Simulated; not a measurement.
# S4Cs2Pd3, PBE: a self-consistent calculation at fixed positions

Program: an electronic-structure code (development build), plane waves with its own PAW datasets. The cell matches entry 1534322 of the Crystallography Open Database, at 1.043 times its volume per atom.

## Input

Lengths are in Å, energies in eV and positions fractional. Keys for the starting density, mixing and convergence are left out.

```yaml
crystal:
  lattice:
    - [3.180604, 0.0, 5.382398]
    - [3.181871, -7.109137, 0.0]
    - [3.183139, 0.0, -5.382398]
  atoms:
    - { symbol: S, position: [0.557, 0.214, 0.22] }
    - { symbol: S, position: [0.229, 0.214, 0.566] }
    - { symbol: S, position: [0.443, 0.786, 0.78] }
    - { symbol: S, position: [0.771, 0.786, 0.434] }
    - { symbol: Cs, position: [0.163, 0.674, 0.163] }
    - { symbol: Cs, position: [0.837, 0.326, 0.837] }
    - { symbol: Pd, position: [0.5, 0.0, 0.5] }
    - { symbol: Pd, position: [0.0, 0.0, 0.5] }
    - { symbol: Pd, position: [0.5, 0.0, 0.0] }
kpoints:
  mp_grid: { grid: [4, 3, 4], shift: [0.5, 0.0, 0.5] }
magnetization:
  spin_polarized: false
scf:
  occupations: { method: fermi_dirac, width: 0.0604 }
  lower_state_search: "off"
hamiltonian:
  pseudopotentials: { kind: paw }
  xc: pbe
basis:
  ecutwfc: 420
```

## Result

- Free energy: -35875.2798 eV per cell, -3986.1422 eV per atom (its zero depends on the PAW datasets)
- Energy extrapolated to zero smearing: -35875.2798 eV per cell
- Valence electrons: 96
- k-points at the start of the run: 24
- Spin: not polarised

Electrons near each atom are the smooth valence density's integral over a sphere (radii in Å: S 1.32, Cs 1.40, Pd 1.40). The spheres may overlap, only waves up to 11 Å⁻¹ are summed, and the values aren't ionic charges.

| Atom | Electrons |
|---|---|
| S 1 | 5.41 |
| S 2 | 5.41 |
| S 3 | 5.41 |
| S 4 | 5.41 |
| Cs 5 | 6.69 |
| Cs 6 | 6.69 |
| Pd 7 | 17.48 |
| Pd 8 | 17.42 |
| Pd 9 | 17.51 |

Long-wave Fourier components of the smooth valence density, as the integral over the cell of the density times exp(-iG·r), in electrons:

| h k l | d, Å | Re | Im |
|---|---|---|---|
| 0 1 0 | 7.109 | 47.7 | 0.00 |
| 1 0 -1 | 5.382 | -13.1 | 0.00 |
| 0 0 1 | 5.112 | -15.8 | 0.00 |
| 0 1 1 | 5.112 | -15.8 | 0.00 |
| 1 0 0 | 5.111 | -16.5 | 0.00 |
| 1 1 0 | 5.111 | -16.5 | 0.00 |
| 1 -1 -1 | 4.291 | -20.7 | 0.00 |
| 1 1 -1 | 4.291 | -20.7 | 0.00 |
| 0 1 -1 | 3.584 | -18.4 | 0.00 |
| 0 2 1 | 3.584 | -18.4 | 0.00 |
| 1 2 0 | 3.584 | -18.1 | 0.00 |
| 1 -1 0 | 3.584 | -18.1 | 0.00 |
| 0 2 0 | 3.555 | 22.4 | 0.00 |
| 1 1 1 | 3.182 | 5.90 | 0.00 |

This state isn't known to be the ground state.
